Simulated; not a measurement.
# Be2B, PBE: a self-consistent calculation at fixed positions

Program: an electronic-structure code (development build), plane waves with its own PAW datasets. The cell matches entry 9009052 of the Crystallography Open Database, at 1.037 times its volume per atom.

## Input

Lengths are in Å, energies in eV and positions fractional. Keys for the starting density, mixing and convergence are left out.

```yaml
crystal:
  lattice:
    - [0.0, 2.363512, 2.363512]
    - [2.363512, 0.0, 2.363512]
    - [2.363512, 2.363512, 0.0]
  atoms:
    - { symbol: Be, position: [0.25, 0.25, 0.25] }
    - { symbol: Be, position: [0.75, 0.75, 0.75] }
    - { symbol: B, position: [0.0, 0.0, 0.0] }
kpoints:
  mp_grid: { grid: [7, 7, 7], shift: [0.0, 0.0, 0.0] }
magnetization:
  spin_polarized: false
scf:
  occupations: { method: fermi_dirac }
  lower_state_search: "off"
hamiltonian:
  pseudopotentials: { kind: paw }
  xc: pbe
basis:
  ecutwfc: 420
```

## Result

- Free energy: -341.2156 eV per cell, -113.7385 eV per atom (its zero depends on the PAW datasets)
- Energy extrapolated to zero smearing: -341.1959 eV per cell
- Valence electrons: 7
- k-points at the start of the run: 20
- Spin: not polarised

Electrons near each atom are the smooth valence density's integral over a sphere (radii in Å: Be 1.31, B 1.15). The spheres may overlap, only waves up to 11 Å⁻¹ are summed, and the values aren't ionic charges.

| Atom | Electrons |
|---|---|
| Be 1 | 2.31 |
| Be 2 | 2.31 |
| B 3 | 2.95 |

Long-wave Fourier components of the smooth valence density, as its integral over the cell times exp(-iG·r), in electrons:

| h k l | d, Å | Re | Im |
|---|---|---|---|
| 0 0 1 | 2.729 | 1.21 | 0.00 |
| 0 1 0 | 2.729 | 1.21 | 0.00 |
| 1 0 0 | 2.729 | 1.21 | 0.00 |
| 1 1 1 | 2.729 | 1.21 | 0.00 |
| 0 1 1 | 2.364 | 0.39 | 0.00 |
| 1 0 1 | 2.364 | 0.39 | 0.00 |
| 1 1 0 | 2.364 | 0.39 | 0.00 |
| 0 1 -1 | 1.671 | 0.06 | 0.00 |
| 1 0 -1 | 1.671 | 0.06 | 0.00 |
| 1 1 2 | 1.671 | 0.06 | 0.00 |
| 1 2 1 | 1.671 | 0.06 | 0.00 |
| 1 -1 0 | 1.671 | 0.06 | 0.00 |
| 2 1 1 | 1.671 | 0.06 | 0.00 |
| 0 1 2 | 1.425 | -0.03 | 0.00 |

This state isn't known to be the ground state.
